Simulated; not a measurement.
# Pb2Tl4Hf2Se7, PBE: a self-consistent calculation at fixed positions

Program: an electronic-structure code (development build), plane waves with its own PAW datasets. The cell is a crystal's, with a point defect. It was generated, and needn't be a real material.

## Input

Lengths are in Å, energies in eV and positions fractional. Keys for the starting density, mixing and convergence are left out.

```yaml
crystal:
  lattice:
    - [-0.015352, 8.066237, -0.050919]
    - [7.538576, -4.047568, -0.026048]
    - [2.19983, 0.03546, -6.646697]
  atoms:
    - { symbol: Pb, position: [0.619121, 0.004778, 0.751131] }
    - { symbol: Pb, position: [0.38001, 0.001449, 0.244774] }
    - { symbol: Tl, position: [0.617914, 0.494361, 0.776195] }
    - { symbol: Tl, position: [0.124287, 0.504191, 0.729083] }
    - { symbol: Tl, position: [0.377236, 0.505757, 0.223332] }
    - { symbol: Tl, position: [0.876274, 0.498665, 0.269064] }
    - { symbol: Hf, position: [0.119993, 0.999145, 0.742513] }
    - { symbol: Hf, position: [0.871732, 0.00182, 0.255997] }
    - { symbol: Se, position: [0.20254, 0.196178, 0.00135] }
    - { symbol: Se, position: [0.005883, 0.801286, 0.504606] }
    - { symbol: Se, position: [0.78837, 0.805858, 0.008919] }
    - { symbol: Se, position: [0.454741, 0.2175, 0.525067] }
    - { symbol: Se, position: [0.245852, 0.784417, 0.963366] }
    - { symbol: Se, position: [0.553366, 0.783281, 0.471198] }
    - { symbol: Se, position: [0.768854, 0.212981, 0.034522] }
kpoints:
  mp_grid: { grid: [3, 3, 3], shift: [0.5, 0.0, 0.0] }
magnetization:
  spin_polarized: false
scf:
  occupations: { method: fermi_dirac }
  lower_state_search: "off"
hamiltonian:
  pseudopotentials: { kind: paw }
  xc: pbe
basis:
  ecutwfc: 420
```

## Result

- Free energy: -139323.9776 eV per cell, -9288.2652 eV per atom (its zero depends on the PAW datasets)
- Energy extrapolated to zero smearing: -139323.9242 eV per cell
- Valence electrons: 244
- k-points at the start of the run: 14
- Spin: not polarised

Electrons near each atom are the smooth valence density's integral over a sphere (radii in Å: Pb 1.40, Tl 1.40, Hf 1.40, Se 1.40). The spheres may overlap, only waves up to 11 Å⁻¹ are summed, and the values aren't ionic charges.

| Atom | Electrons |
|---|---|
| Pb 1 | 11.96 |
| Pb 2 | 11.95 |
| Tl 3 | 11.22 |
| Tl 4 | 11.22 |
| Tl 5 | 11.22 |
| Tl 6 | 11.22 |
| Hf 7 | 23.94 |
| Hf 8 | 24.05 |
| Se 9 | 15.15 |
| Se 10 | 15.18 |
| Se 11 | 15.14 |
| Se 12 | 15.12 |
| Se 13 | 15.11 |
| Se 14 | 15.16 |
| Se 15 | 15.16 |

Long-wave Fourier components of the smooth valence density, as its integral over the cell times exp(-iG·r), in electrons:

| h k l | d, Å | Re | Im |
|---|---|---|---|
| 0 1 0 | 7.133 | 53.9 | 13.6 |
| 1 -1 0 | 7.044 | 23.5 | -10.9 |
| 1 0 0 | 6.999 | 12.3 | 0.87 |
| 0 0 1 | 6.631 | 13.6 | -0.69 |
| 0 1 1 | 5.889 | 2.25 | -13.8 |
| 1 0 1 | 5.277 | 40.6 | 0.65 |
| 1 -1 -1 | 5.229 | -26.3 | 16.2 |
| 1 -1 1 | 4.508 | 20.9 | 14.5 |
| 1 0 -1 | 4.454 | -9.06 | -0.71 |
| 0 1 -1 | 4.227 | 3.87 | -12.1 |
| 1 -2 0 | 4.110 | 27.9 | -6.33 |
| 1 1 0 | 4.083 | 12.4 | 12.2 |
| 2 -1 0 | 4.033 | -10.8 | -10.5 |
| 1 1 1 | 4.019 | 25.1 | -11.4 |

This state isn't known to be the ground state.
